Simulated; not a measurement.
# PrRu2Si2, r2SCAN: a self-consistent calculation at fixed positions

Program: an electronic-structure code (development build), plane waves with its own PAW datasets. The cell is a known structure type with other elements put in, at an estimated volume. It was generated, and needn't be a real material.

## Input

Lengths are in Å, energies in eV and positions fractional. Keys for the starting density, mixing and convergence are left out.

```yaml
crystal:
  lattice:
    - [0.0, 4.120407, 0.0]
    - [4.120407, 0.0, 0.0]
    - [2.060203, 2.060203, -4.901582]
  atoms:
    - { symbol: Pr, position: [0.0, 0.0, 0.0] }
    - { symbol: Ru, position: [0.75, 0.25, 0.5] }
    - { symbol: Ru, position: [0.25, 0.75, 0.5] }
    - { symbol: Si, position: [0.371, 0.371, 0.258] }
    - { symbol: Si, position: [0.629, 0.629, 0.742] }
kpoints:
  mp_grid: { grid: [5, 5, 4], shift: [0.5, 0.5, 0.0] }
magnetization:
  spin_polarized: false
scf:
  occupations: { method: fermi_dirac }
  lower_state_search: standard
hamiltonian:
  pseudopotentials: { kind: paw }
  xc: r2scan
basis:
  ecutwfc: 500
```

## Result

- Free energy: -20011.7586 eV per cell, -4002.3517 eV per atom (its zero depends on the PAW datasets)
- Energy extrapolated to zero smearing: -20011.6058 eV per cell
- Valence electrons: 53
- k-points at the start of the run: 33
- Spin: not polarised

Electrons near each atom are the smooth valence density's integral over a sphere (radii in Å: Pr 1.40, Ru 1.40, Si 1.40). The spheres may overlap, only waves up to 11 Å⁻¹ are summed, and the values aren't ionic charges.

| Atom | Electrons |
|---|---|
| Pr 1 | 10.40 |
| Ru 2 | 15.52 |
| Ru 3 | 15.52 |
| Si 4 | 4.01 |
| Si 5 | 4.01 |

Long-wave Fourier components of the smooth valence density, as its integral over the cell times exp(-iG·r), in electrons:

| h k l | d, Å | Re | Im |
|---|---|---|---|
| 0 0 1 | 4.902 | -17.5 | 0.00 |
| 0 1 0 | 3.799 | 4.88 | 0.00 |
| 0 1 1 | 3.799 | 4.89 | 0.00 |
| 1 0 0 | 3.799 | 4.88 | 0.00 |
| 1 0 1 | 3.799 | 4.89 | 0.00 |
| 1 1 1 | 2.914 | -11.6 | 0.00 |
| 1 -1 0 | 2.914 | -11.6 | 0.00 |
| 0 1 2 | 2.560 | 5.21 | 0.00 |
| 1 0 2 | 2.560 | 5.21 | 0.00 |
| 0 1 -1 | 2.560 | 5.21 | 0.00 |
| 1 0 -1 | 2.560 | 5.21 | 0.00 |
| 1 1 0 | 2.505 | 19.9 | 0.00 |
| 1 -1 1 | 2.505 | 19.9 | 0.00 |
| 1 -1 -1 | 2.505 | 19.9 | 0.00 |

This state isn't known to be the ground state.
